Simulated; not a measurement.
# B2Os2Tb, r2SCAN: a self-consistent calculation at fixed positions

Program: an electronic-structure code (development build), plane waves with its own PAW datasets. The cell is a known structure type with other elements put in, at an estimated volume. It was generated, and needn't be a real material.

## Input

Lengths are in Å, energies in eV and positions fractional. Keys for the starting density, mixing and convergence are left out.

```yaml
crystal:
  lattice:
    - [0.0, 3.799458, 0.0]
    - [3.799458, 0.0, 0.0]
    - [1.899729, 1.899729, -4.45235]
  atoms:
    - { symbol: B, position: [0.381, 0.381, 0.238] }
    - { symbol: B, position: [0.619, 0.619, 0.762] }
    - { symbol: Os, position: [0.75, 0.25, 0.5] }
    - { symbol: Os, position: [0.25, 0.75, 0.5] }
    - { symbol: Tb, position: [0.0, 0.0, 0.0] }
kpoints:
  mp_grid: { grid: [5, 5, 4], shift: [0.5, 0.5, 0.5] }
magnetization:
  spin_polarized: false
scf:
  occupations: { method: fermi_dirac }
  lower_state_search: standard
hamiltonian:
  pseudopotentials: { kind: paw }
  xc: r2scan
basis:
  ecutwfc: 500
```

## Result

- Free energy: -33061.1694 eV per cell, -6612.2339 eV per atom (its zero depends on the PAW datasets)
- Energy extrapolated to zero smearing: -33061.1110 eV per cell
- Valence electrons: 57
- k-points at the start of the run: 30
- Spin: not polarised

Electrons near each atom are the smooth valence density's integral over a sphere (radii in Å: B 1.15, Os 1.40, Tb 1.40). The spheres may overlap, only waves up to 11 Å⁻¹ are summed, and the values aren't ionic charges.

| Atom | Electrons |
|---|---|
| B 1 | 3.05 |
| B 2 | 3.05 |
| Os 3 | 15.37 |
| Os 4 | 15.37 |
| Tb 5 | 17.06 |

Long-wave Fourier components of the smooth valence density, as its integral over the cell times exp(-iG·r), in electrons:

| h k l | d, Å | Re | Im |
|---|---|---|---|
| 0 0 1 | 4.452 | -9.47 | 0.00 |
| 0 1 0 | 3.495 | 10.4 | 0.00 |
| 0 1 1 | 3.495 | 10.4 | 0.00 |
| 1 0 0 | 3.495 | 10.4 | 0.00 |
| 1 0 1 | 3.495 | 10.4 | 0.00 |
| 1 1 1 | 2.687 | -3.25 | 0.00 |
| 1 -1 0 | 2.687 | -3.24 | 0.00 |
| 0 1 2 | 2.339 | 10.2 | 0.00 |
| 0 1 -1 | 2.339 | 10.2 | 0.00 |
| 1 0 2 | 2.339 | 10.2 | 0.00 |
| 1 0 -1 | 2.339 | 10.2 | 0.00 |
| 1 1 0 | 2.300 | 22.1 | 0.00 |
| 1 1 2 | 2.300 | 22.1 | 0.00 |
| 1 -1 1 | 2.300 | 22.1 | 0.00 |

This state isn't known to be the ground state.
